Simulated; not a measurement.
# Pd2F4, PBE +U: a self-consistent calculation at fixed positions

Program: an electronic-structure code (development build), plane waves with its own PAW datasets. The cell is a known structure type with other elements put in, at an estimated volume. It was generated, and needn't be a real material.

## Input

Lengths are in Å, energies in eV and positions fractional. Keys for the starting density, mixing and convergence are left out.

```yaml
crystal:
  lattice:
    - [5.15353503, 0.0, 0.0]
    - [0.0, 5.15353503, 0.0]
    - [0.0, 0.0, 3.38768489]
  atoms:
    - { symbol: Pd, position: [0.0, 0.0, 0.0], spin: 2.0 }
    - { symbol: Pd, position: [0.5, 0.5, 0.5], spin: 2.0 }
    - { symbol: F, position: [0.304, 0.304, 0.0] }
    - { symbol: F, position: [0.696, 0.696, 0.0] }
    - { symbol: F, position: [0.804, 0.196, 0.5] }
    - { symbol: F, position: [0.196, 0.804, 0.5] }
kpoints:
  mp_grid: { grid: [4, 4, 5], shift: [0.0, 0.0, 0.0] }
magnetization:
  spin_polarized: true
scf:
  occupations: { method: gaussian, width: 0.028 }
hamiltonian:
  pseudopotentials: { kind: paw }
  xc: pbe
  hubbard:
    projectors: all-electron-ortho-atomic
    sites: [{ species: Pd, l: d, u_eff: 3.25 }]
basis:
  ecutwfc: 420
```

## Result

- Free energy: -17173.0420 eV per cell, -2862.1737 eV per atom (its zero depends on the PAW datasets)
- Energy extrapolated to zero smearing: -17173.0420 eV per cell
- Valence electrons: 64
- k-points at the start of the run: 42 (the crystal's symmetry wasn't imposed)
- Spin: collinear
- Total spin moment of the cell: about 0.0 μB

Electrons near each atom are the smooth valence density's integral over a sphere (radii in Å: Pd 1.40, F 0.96). The spheres may overlap, only waves up to 11 Å⁻¹ are summed, and the values aren't ionic charges. The spin moments are the program's own, from other spheres that don't overlap.

| Atom | Electrons | Spin moment, μB |
|---|---|---|
| Pd 1 | 16.79 | -1.37 |
| Pd 2 | 16.79 | 1.37 |
| F 3 | 6.66 | 0.07 |
| F 4 | 6.66 | 0.07 |
| F 5 | 6.66 | -0.07 |
| F 6 | 6.66 | -0.07 |

Long-wave Fourier components of the smooth valence density, as its integral over the cell times exp(-iG·r), in electrons:

| h k l | d, Å | Re | Im |
|---|---|---|---|
| 1 1 0 | 3.644 | 28.5 | 0.00 |
| 1 -1 0 | 3.644 | 28.5 | 0.00 |
| 0 1 1 | 2.831 | 14.9 | 0.00 |
| 0 1 -1 | 2.831 | 14.9 | 0.00 |
| 1 0 1 | 2.831 | 14.9 | 0.00 |
| 1 0 -1 | 2.831 | 14.9 | 0.00 |
| 0 2 0 | 2.577 | 4.78 | 0.00 |
| 2 0 0 | 2.577 | 4.78 | 0.00 |
| 1 1 1 | 2.481 | -17.2 | 0.00 |
| 1 1 -1 | 2.481 | -17.2 | 0.00 |
| 1 -1 1 | 2.481 | 17.2 | 0.00 |
| 1 -1 -1 | 2.481 | 17.2 | 0.00 |
| 1 2 0 | 2.305 | 10.8 | 0.00 |
| 1 -2 0 | 2.305 | -10.8 | 0.00 |

This state isn't known to be the ground state.
